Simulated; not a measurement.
# Yb2Au2Sb2, PBE: a self-consistent calculation at fixed positions

Program: an electronic-structure code (development build), plane waves with its own PAW datasets. The cell matches entry 1510287 of the Crystallography Open Database, at 1.022 times its volume per atom.

## Input

Lengths are in Å, energies in eV and positions fractional. Keys for the starting density, mixing and convergence are left out.

```yaml
crystal:
  lattice:
    - [4.483847, 0.0, 0.0]
    - [-2.2419235, 3.88313035, 0.0]
    - [0.0, 0.0, 8.05219155]
  atoms:
    - { symbol: Yb, position: [0.0, 0.0, 0.25] }
    - { symbol: Yb, position: [0.0, 0.0, 0.75] }
    - { symbol: Au, position: [0.3333, 0.6667, 0.044] }
    - { symbol: Au, position: [0.6666, 0.3333, 0.544] }
    - { symbol: Sb, position: [0.3333, 0.6667, 0.48] }
    - { symbol: Sb, position: [0.6666, 0.3333, 0.98] }
kpoints:
  mp_grid: { grid: [5, 5, 3], shift: [0.0, 0.0, 0.5] }
magnetization:
  spin_polarized: true
scf:
  occupations: { method: fermi_dirac }
hamiltonian:
  pseudopotentials: { kind: paw }
  xc: pbe
basis:
  ecutwfc: 420
```

## Result

- Free energy: -66861.9509 eV per cell, -11143.6585 eV per atom (its zero depends on the PAW datasets)
- Energy extrapolated to zero smearing: -66861.8768 eV per cell
- Valence electrons: 116
- k-points at the start of the run: 24
- Spin: collinear, with every site's spin moment under 0.01 μB

Electrons near each atom are the smooth valence density's integral over a sphere (radii in Å: Yb 1.40, Au 1.40, Sb 1.40). The spheres may overlap, only waves up to 11 Å⁻¹ are summed, and the values aren't ionic charges.

| Atom | Electrons |
|---|---|
| Yb 1 | 22.06 |
| Yb 2 | 22.06 |
| Au 3 | 18.05 |
| Au 4 | 18.05 |
| Sb 5 | 13.35 |
| Sb 6 | 13.35 |

Long-wave Fourier components of the smooth valence density, as its integral over the cell times exp(-iG·r), in electrons:

| h k l | d, Å | Re | Im |
|---|---|---|---|
| 0 0 2 | 4.026 | 7.54 | -9.69 |
| 0 1 0 | 3.883 | 12.6 | 0.00 |
| 1 0 0 | 3.883 | 12.6 | -0.01 |
| 1 -1 0 | 3.883 | 12.6 | -0.01 |
| 0 1 1 | 3.498 | 8.47 | 4.82 |
| 0 1 -1 | 3.498 | -8.47 | 4.82 |
| 1 0 1 | 3.498 | -8.47 | -4.82 |
| 1 0 -1 | 3.498 | 8.47 | -4.82 |
| 1 -1 1 | 3.498 | 8.47 | 4.82 |
| 1 -1 -1 | 3.498 | -8.47 | 4.82 |
| 0 1 2 | 2.795 | -48.9 | 3.63 |
| 0 1 -2 | 2.795 | -48.9 | -3.63 |
| 1 0 2 | 2.795 | -48.9 | 3.62 |
| 1 0 -2 | 2.795 | -48.9 | -3.63 |

This state isn't known to be the ground state.
